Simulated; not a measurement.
# Bi4Cu4, r2SCAN: a self-consistent calculation at fixed positions

Program: an electronic-structure code (development build), plane waves with its own PAW datasets. The cell is strained, with displaced atoms. It was generated, and needn't be a real material.

## Input

Lengths are in Å, energies in eV and positions fractional. Keys for the starting density, mixing and convergence are left out.

```yaml
crystal:
  lattice:
    - [5.212828, -0.036847, -0.016788]
    - [-0.030043, 4.23321, 0.067918]
    - [-0.02545, 0.126284, 7.797245]
  atoms:
    - { symbol: Bi, position: [0.230478, 0.52602, 0.181416] }
    - { symbol: Bi, position: [0.769418, 0.498483, 0.818768] }
    - { symbol: Cu, position: [0.290147, 0.024754, 0.419397] }
    - { symbol: Cu, position: [0.735886, 0.006816, 0.575982] }
    - { symbol: Bi, position: [0.250044, 0.975238, 0.757996] }
    - { symbol: Bi, position: [0.731485, 0.986018, 0.235911] }
    - { symbol: Cu, position: [0.991418, 0.53842, 0.496251] }
    - { symbol: Cu, position: [0.49499, 0.479249, 0.502777] }
kpoints:
  mp_grid: { grid: [4, 4, 3], shift: [0.5, 0.0, 0.5] }
magnetization:
  spin_polarized: false
scf:
  occupations: { method: fermi_dirac }
  lower_state_search: "off"
hamiltonian:
  pseudopotentials: { kind: paw }
  xc: r2scan
basis:
  ecutwfc: 500
```

## Result

- Free energy: -76168.2772 eV per cell, -9521.0347 eV per atom (its zero depends on the PAW datasets)
- Energy extrapolated to zero smearing: -76168.2455 eV per cell
- Valence electrons: 136
- k-points at the start of the run: 24
- Spin: not polarised

Electrons near each atom are the smooth valence density's integral over a sphere (radii in Å: Bi 1.40, Cu 1.40). The spheres may overlap, only waves up to 11 Å⁻¹ are summed, and the values aren't ionic charges.

| Atom | Electrons |
|---|---|
| Bi 1 | 12.82 |
| Bi 2 | 12.83 |
| Cu 3 | 18.78 |
| Cu 4 | 18.74 |
| Bi 5 | 12.81 |
| Bi 6 | 12.82 |
| Cu 7 | 18.62 |
| Cu 8 | 18.71 |

Long-wave Fourier components of the smooth valence density, as the integral over the cell of the density times exp(-iG·r), in electrons:

| h k l | d, Å | Re | Im |
|---|---|---|---|
| 0 0 1 | 7.794 | -55.3 | -0.55 |
| 1 0 0 | 5.212 | -4.35 | 0.79 |
| 1 0 -1 | 4.345 | 19.3 | -2.47 |
| 1 0 1 | 4.321 | -7.46 | 1.29 |
| 0 1 0 | 4.231 | 0.35 | 2.70 |
| 0 0 2 | 3.897 | 17.4 | -0.02 |
| 0 1 1 | 3.770 | -3.28 | 1.41 |
| 0 1 -1 | 3.670 | -3.37 | 2.18 |
| 1 -1 0 | 3.308 | -8.08 | -6.17 |
| 1 1 0 | 3.263 | -7.66 | 6.47 |
| 1 0 -2 | 3.130 | -17.2 | 2.11 |
| 1 0 2 | 3.112 | 10.9 | 0.73 |
| 1 -1 -1 | 3.077 | -15.6 | 5.34 |
| 1 1 1 | 3.032 | 22.2 | -1.22 |

This state isn't known to be the ground state.
